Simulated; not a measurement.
# Tl3Yb, PBE: a self-consistent calculation at fixed positions

Program: an electronic-structure code (development build), plane waves with its own PAW datasets. The cell is a known structure type with other elements put in, at an estimated volume. It was generated, and needn't be a real material.

## Input

Lengths are in Å, energies in eV and positions fractional. Keys for the starting density, mixing and convergence are left out.

```yaml
crystal:
  lattice:
    - [4.69369, 0.0, 0.0]
    - [0.0, 4.69369, 0.0]
    - [0.0, 0.0, 4.69369]
  atoms:
    - { symbol: Tl, position: [0.0, 0.5, 0.5] }
    - { symbol: Tl, position: [0.5, 0.0, 0.5] }
    - { symbol: Tl, position: [0.5, 0.5, 0.0] }
    - { symbol: Yb, position: [0.0, 0.0, 0.0] }
kpoints:
  mp_grid: { grid: [4, 4, 4], shift: [0.5, 0.5, 0.5] }
magnetization:
  spin_polarized: false
scf:
  occupations: { method: gaussian, width: 0.0951 }
  lower_state_search: "off"
hamiltonian:
  pseudopotentials: { kind: paw }
  xc: pbe
basis:
  ecutwfc: 420
```

## Result

- Free energy: -48128.0142 eV per cell, -12032.0035 eV per atom (its zero depends on the PAW datasets)
- Energy extrapolated to zero smearing: -48127.9974 eV per cell
- Valence electrons: 63
- k-points at the start of the run: 4
- Spin: not polarised

Electrons near each atom are the smooth valence density's integral over a sphere (radii in Å: Tl 1.40, Yb 1.40). The spheres may overlap, only waves up to 11 Å⁻¹ are summed, and the values aren't ionic charges.

| Atom | Electrons |
|---|---|
| Tl 1 | 11.34 |
| Tl 2 | 11.34 |
| Tl 3 | 11.34 |
| Yb 4 | 22.04 |

Long-wave Fourier components of the smooth valence density, as its integral over the cell times exp(-iG·r), in electrons:

| h k l | d, Å | Re | Im |
|---|---|---|---|
| 0 0 1 | 4.694 | 10.3 | 0.00 |
| 0 1 0 | 4.694 | 10.3 | 0.00 |
| 1 0 0 | 4.694 | 10.3 | 0.00 |
| 0 1 1 | 3.319 | 9.65 | 0.00 |
| 0 1 -1 | 3.319 | 9.65 | 0.00 |
| 1 0 1 | 3.319 | 9.65 | 0.00 |
| 1 0 -1 | 3.319 | 9.65 | 0.00 |
| 1 1 0 | 3.319 | 9.65 | 0.00 |
| 1 -1 0 | 3.319 | 9.65 | 0.00 |
| 1 1 1 | 2.710 | 33.7 | 0.00 |
| 1 1 -1 | 2.710 | 33.7 | 0.00 |
| 1 -1 1 | 2.710 | 33.7 | 0.00 |
| 1 -1 -1 | 2.710 | 33.7 | 0.00 |
| 0 0 2 | 2.347 | 28.9 | 0.00 |

This state isn't known to be the ground state.
